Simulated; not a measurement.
# Te8Ru4, PBE: a self-consistent calculation at fixed positions

Program: an electronic-structure code (development build), plane waves with its own PAW datasets. The cell is strained, with displaced atoms. It was generated, and needn't be a real material.

## Input

Lengths are in Å, energies in eV and positions fractional. Keys for the starting density, mixing and convergence are left out.

```yaml
crystal:
  lattice:
    - [6.308016, 0.008465, 0.026818]
    - [0.008465, 6.272758, -0.021414]
    - [0.026818, -0.021414, 6.348144]
  atoms:
    - { symbol: Te, position: [0.364674, 0.487903, 0.38461] }
    - { symbol: Te, position: [0.129009, 0.660677, 0.879711] }
    - { symbol: Te, position: [0.908736, 0.074918, 0.593782] }
    - { symbol: Te, position: [0.595028, 0.900733, 0.097802] }
    - { symbol: Te, position: [0.570847, 0.61885, 0.643152] }
    - { symbol: Te, position: [0.925404, 0.401937, 0.144948] }
    - { symbol: Te, position: [0.114604, 0.857579, 0.363546] }
    - { symbol: Te, position: [0.367238, 0.142123, 0.847565] }
    - { symbol: Ru, position: [0.018905, 0.048092, 0.028618] }
    - { symbol: Ru, position: [0.489487, 0.025177, 0.513341] }
    - { symbol: Ru, position: [0.485186, 0.509226, 0.019776] }
    - { symbol: Ru, position: [0.973701, 0.519942, 0.513586] }
kpoints:
  mp_grid: { grid: [3, 3, 3], shift: [0.0, 0.0, 0.0] }
magnetization:
  spin_polarized: false
scf:
  occupations: { method: fermi_dirac }
  lower_state_search: "off"
hamiltonian:
  pseudopotentials: { kind: paw }
  xc: pbe
basis:
  ecutwfc: 420
```

## Result

- Free energy: -79348.0154 eV per cell, -6612.3346 eV per atom (its zero depends on the PAW datasets)
- Energy extrapolated to zero smearing: -79347.9670 eV per cell
- Valence electrons: 192
- k-points at the start of the run: 14
- Spin: not polarised

Electrons near each atom are the smooth valence density's integral over a sphere (radii in Å: Te 1.40, Ru 1.40). The spheres may overlap, only waves up to 11 Å⁻¹ are summed, and the values aren't ionic charges.

| Atom | Electrons |
|---|---|
| Te 1 | 14.69 |
| Te 2 | 14.32 |
| Te 3 | 14.35 |
| Te 4 | 14.24 |
| Te 5 | 14.58 |
| Te 6 | 14.41 |
| Te 7 | 14.60 |
| Te 8 | 14.46 |
| Ru 9 | 15.48 |
| Ru 10 | 15.28 |
| Ru 11 | 15.49 |
| Ru 12 | 15.47 |

Long-wave Fourier components of the smooth valence density, as its integral over the cell times exp(-iG·r), in electrons:

| h k l | d, Å | Re | Im |
|---|---|---|---|
| 0 0 1 | 6.348 | -1.91 | -1.14 |
| 1 0 0 | 6.308 | 1.33 | -13.8 |
| 0 1 0 | 6.273 | -2.36 | 9.93 |
| 1 0 1 | 4.494 | -0.53 | -12.1 |
| 0 1 -1 | 4.477 | -0.10 | -9.78 |
| 1 0 -1 | 4.455 | -3.11 | 5.70 |
| 1 1 0 | 4.454 | 7.77 | -0.91 |
| 0 1 1 | 4.447 | 3.51 | -0.43 |
| 1 -1 0 | 4.442 | 0.14 | 7.05 |
| 1 -1 1 | 3.658 | 18.5 | 8.43 |
| 1 1 1 | 3.648 | 2.39 | -10.4 |
| 1 1 -1 | 3.644 | 6.20 | -0.08 |
| 1 -1 -1 | 3.621 | 3.43 | -3.10 |
| 0 0 2 | 3.174 | 39.1 | -8.52 |

This state isn't known to be the ground state.
